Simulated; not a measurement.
# Zn4Pd2O8, PBE: a self-consistent calculation at fixed positions

Program: an electronic-structure code (development build), plane waves with its own PAW datasets. The cell is strained, with displaced atoms. It was generated, and needn't be a real material.

## Input

Lengths are in Å, energies in eV and positions fractional. Keys for the starting density, mixing and convergence are left out.

```yaml
crystal:
  lattice:
    - [0.001091, 4.209238, 4.206136]
    - [4.214645, -0.004718, 4.211945]
    - [4.212355, 4.212757, -0.002429]
  atoms:
    - { symbol: Zn, position: [0.509701, 0.500504, 0.493987], spin: 0.0 }
    - { symbol: Zn, position: [0.005888, 0.516754, 0.497136], spin: 0.0 }
    - { symbol: Zn, position: [0.496533, 0.510496, 0.995968], spin: 0.0 }
    - { symbol: Zn, position: [0.479148, 0.008403, 0.504892], spin: 0.0 }
    - { symbol: Pd, position: [0.876956, 0.872721, 0.866855], spin: 1.0 }
    - { symbol: Pd, position: [0.121175, 0.109223, 0.135069], spin: 1.0 }
    - { symbol: O, position: [0.262449, 0.22508, 0.259062], spin: 0.0 }
    - { symbol: O, position: [0.263, 0.747953, 0.759925], spin: 0.0 }
    - { symbol: O, position: [0.233169, 0.264017, 0.753435], spin: 0.0 }
    - { symbol: O, position: [0.734392, 0.245541, 0.759898], spin: 0.0 }
    - { symbol: O, position: [0.769349, 0.232932, 0.248121], spin: 0.0 }
    - { symbol: O, position: [0.754925, 0.7602, 0.745547], spin: 0.0 }
    - { symbol: O, position: [0.25405, 0.725334, 0.24172], spin: 0.0 }
    - { symbol: O, position: [0.751578, 0.747899, 0.255482], spin: 0.0 }
kpoints:
  mp_grid: { grid: [4, 4, 4], shift: [0.0, 0.5, 0.5] }
magnetization:
  spin_polarized: true
scf:
  occupations: { method: gaussian, width: 0.1606 }
hamiltonian:
  pseudopotentials: { kind: paw }
  xc: pbe
basis:
  ecutwfc: 420
```

## Result

- Free energy: -31747.3646 eV per cell, -2267.6689 eV per atom (its zero depends on the PAW datasets)
- Energy extrapolated to zero smearing: -31747.3242 eV per cell
- Valence electrons: 132
- k-points at the start of the run: 32
- Spin: collinear, with every site's spin moment under 0.01 μB

Electrons near each atom are the smooth valence density's integral over a sphere (radii in Å: Zn 1.40, Pd 1.40, O 0.95). The spheres may overlap, only waves up to 11 Å⁻¹ are summed, and the values aren't ionic charges.

| Atom | Electrons |
|---|---|
| Zn 1 | 11.51 |
| Zn 2 | 11.71 |
| Zn 3 | 11.73 |
| Zn 4 | 11.71 |
| Pd 5 | 18.48 |
| Pd 6 | 18.54 |
| O 7 | 5.69 |
| O 8 | 5.72 |
| O 9 | 5.69 |
| O 10 | 5.69 |
| O 11 | 5.78 |
| O 12 | 5.78 |
| O 13 | 5.76 |
| O 14 | 5.68 |

Long-wave Fourier components of the smooth valence density, as its integral over the cell times exp(-iG·r), in electrons:

| h k l | d, Å | Re | Im |
|---|---|---|---|
| 0 1 0 | 4.869 | 1.95 | 2.49 |
| 0 0 1 | 4.865 | -0.15 | -0.12 |
| 1 1 1 | 4.862 | 0.42 | -1.75 |
| 1 0 0 | 4.860 | 0.98 | -1.24 |
| 1 0 1 | 4.213 | -1.17 | -0.24 |
| 0 1 1 | 4.213 | -0.45 | 0.20 |
| 1 1 0 | 4.210 | 1.70 | 0.55 |
| 0 1 -1 | 2.981 | 22.2 | 1.49 |
| 1 -1 0 | 2.980 | 22.7 | -1.19 |
| 1 2 1 | 2.979 | -22.5 | 2.40 |
| 1 1 2 | 2.979 | -22.3 | -1.22 |
| 1 0 -1 | 2.977 | 22.3 | 1.31 |
| 2 1 1 | 2.975 | -22.6 | -8.87 |
| 1 -1 1 | 2.542 | 26.5 | 2.15 |

This state isn't known to be the ground state.
